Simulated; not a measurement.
# Nb4Ti2Ca2Se4, PBE: a self-consistent calculation at fixed positions

Program: an electronic-structure code (development build), plane waves with its own PAW datasets. The cell is a stack of two films. It was generated, and needn't be a real material.

## Input

Lengths are in Å, energies in eV and positions fractional. Keys for the starting density, mixing and convergence are left out.

```yaml
crystal:
  lattice:
    - [3.237444, -0.059298, -0.047815]
    - [1.567367, 2.942525, -0.036826]
    - [-0.380961, -0.118844, 26.917071]
  atoms:
    - { symbol: Nb, position: [0.748937, 0.943427, 0.038405] }
    - { symbol: Nb, position: [0.073057, 0.281162, 0.111373] }
    - { symbol: Nb, position: [0.404252, 0.613654, 0.18666] }
    - { symbol: Nb, position: [0.752215, 0.944878, 0.260817] }
    - { symbol: Ti, position: [0.820455, 0.361038, 0.532272] }
    - { symbol: Ti, position: [0.49404, 0.027402, 0.86284] }
    - { symbol: Ca, position: [0.496189, 0.023406, 0.367422] }
    - { symbol: Ca, position: [0.159205, 0.687148, 0.698636] }
    - { symbol: Se, position: [0.148797, 0.684902, 0.473663] }
    - { symbol: Se, position: [0.825554, 0.348551, 0.806427] }
    - { symbol: Se, position: [0.500113, 0.016354, 0.591623] }
    - { symbol: Se, position: [0.165606, 0.687809, 0.925589] }
kpoints:
  mp_grid: { grid: [6, 6, 1], shift: [0.5, 0.5, 0.0] }
magnetization:
  spin_polarized: false
scf:
  occupations: { method: fermi_dirac }
  lower_state_search: "off"
hamiltonian:
  pseudopotentials: { kind: paw }
  xc: pbe
basis:
  ecutwfc: 420
```

## Result

- Free energy: -48722.1338 eV per cell, -4060.1778 eV per atom (its zero depends on the PAW datasets)
- Energy extrapolated to zero smearing: -48721.9575 eV per cell
- Valence electrons: 160
- k-points at the start of the run: 18
- Spin: not polarised

Electrons near each atom are the smooth valence density's integral over a sphere (radii in Å: Nb 1.40, Ti 1.40, Ca 1.40, Se 1.40). The spheres may overlap, only waves up to 11 Å⁻¹ are summed, and the values aren't ionic charges.

| Atom | Electrons |
|---|---|
| Nb 1 | 11.22 |
| Nb 2 | 11.52 |
| Nb 3 | 11.49 |
| Nb 4 | 11.24 |
| Ti 5 | 11.26 |
| Ti 6 | 11.24 |
| Ca 7 | 8.52 |
| Ca 8 | 8.46 |
| Se 9 | 15.24 |
| Se 10 | 15.28 |
| Se 11 | 15.21 |
| Se 12 | 15.09 |

Long-wave Fourier components of the smooth valence density, as its integral over the cell times exp(-iG·r), in electrons:

| h k l | d, Å | Re | Im |
|---|---|---|---|
| 0 0 1 | 26.908 | 3.47 | 5.52 |
| 0 0 2 | 13.454 | 11.0 | -1.16 |
| 0 0 3 | 8.969 | -31.5 | 15.0 |
| 0 0 4 | 6.727 | -2.83 | -11.6 |
| 0 0 5 | 5.381 | -5.15 | -5.31 |
| 0 0 6 | 4.485 | -4.23 | -3.94 |
| 0 0 7 | 3.844 | -9.73 | 0.06 |
| 0 0 8 | 3.364 | -10.8 | 8.78 |
| 0 0 9 | 2.990 | -16.1 | -42.6 |
| 0 1 0 | 2.971 | 7.97 | 9.80 |
| 0 1 -1 | 2.956 | -7.10 | 4.21 |
| 0 1 1 | 2.950 | 3.56 | -5.61 |
| 0 1 -2 | 2.907 | 7.18 | 8.58 |
| 0 1 2 | 2.895 | -5.10 | 7.87 |

This state isn't known to be the ground state.
